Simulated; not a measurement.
# Cr2F4, PBE +U: a self-consistent calculation at fixed positions

Program: an electronic-structure code (development build), plane waves with its own PAW datasets. The cell matches entry 9009095 of the Crystallography Open Database, at 0.985 times its volume per atom.

## Input

Lengths are in Å, energies in eV and positions fractional. Keys for the starting density, mixing and convergence are left out.

```yaml
crystal:
  lattice:
    - [4.70817641, 0.0, 0.0]
    - [0.0, 4.6942469, 0.0]
    - [-0.39478238, 0.0, 3.46493726]
  atoms:
    - { symbol: Cr, position: [0.0, 0.0, 0.0] }
    - { symbol: Cr, position: [0.5, 0.5, 0.5] }
    - { symbol: F, position: [0.297, 0.297, 0.044] }
    - { symbol: F, position: [0.203, 0.797, 0.456] }
    - { symbol: F, position: [0.703, 0.703, 0.956] }
    - { symbol: F, position: [0.797, 0.203, 0.544] }
kpoints:
  mp_grid: { grid: [4, 4, 5], shift: [0.0, 0.0, 0.0] }
magnetization:
  spin_polarized: true
scf:
  occupations: { method: fermi_dirac }
hamiltonian:
  pseudopotentials: { kind: paw }
  xc: pbe
  hubbard:
    projectors: all-electron-ortho-atomic
    sites: [{ species: Cr, l: d, u_eff: 3.52 }]
total_charge: 1
basis:
  ecutwfc: 420
```

## Result

- Free energy: -9995.8197 eV per cell, -1665.9700 eV per atom (its zero depends on the PAW datasets)
- Energy extrapolated to zero smearing: -9995.7715 eV per cell
- Valence electrons: 55
- k-points at the start of the run: 33
- Spin: collinear
- Total spin moment of the cell: about 7.0 μB

Electrons near each atom are the smooth valence density's integral over a sphere (radii in Å: Cr 1.40, F 0.96). The spheres may overlap, only waves up to 11 Å⁻¹ are summed, and the values aren't ionic charges. The spin moments are the program's own, from other spheres that don't overlap.

| Atom | Electrons | Spin moment, μB |
|---|---|---|
| Cr 1 | 13.10 | 2.84 |
| Cr 2 | 13.10 | 2.84 |
| F 3 | 6.71 | -0.02 |
| F 4 | 6.71 | -0.02 |
| F 5 | 6.71 | -0.02 |
| F 6 | 6.71 | -0.02 |

Long-wave Fourier components of the smooth valence density, as its integral over the cell times exp(-iG·r), in electrons:

| h k l | d, Å | Re | Im |
|---|---|---|---|
| 1 1 0 | 3.313 | 21.3 | 0.00 |
| 1 -1 0 | 3.313 | 21.3 | 0.00 |
| 1 0 -1 | 2.949 | 17.9 | 0.00 |
| 0 1 1 | 2.788 | 11.7 | 0.00 |
| 0 1 -1 | 2.788 | 11.7 | 0.00 |
| 1 0 1 | 2.645 | 5.97 | 0.00 |
| 1 1 -1 | 2.497 | -18.7 | 0.00 |
| 1 -1 -1 | 2.497 | 18.7 | 0.00 |
| 0 2 0 | 2.347 | 0.15 | 0.00 |
| 2 0 0 | 2.339 | 0.16 | 0.00 |
| 1 1 1 | 2.304 | -14.7 | 0.00 |
| 1 -1 1 | 2.304 | 14.7 | 0.00 |
| 1 2 0 | 2.098 | 8.92 | 0.00 |
| 1 -2 0 | 2.098 | -8.92 | 0.00 |

This state isn't known to be the ground state.
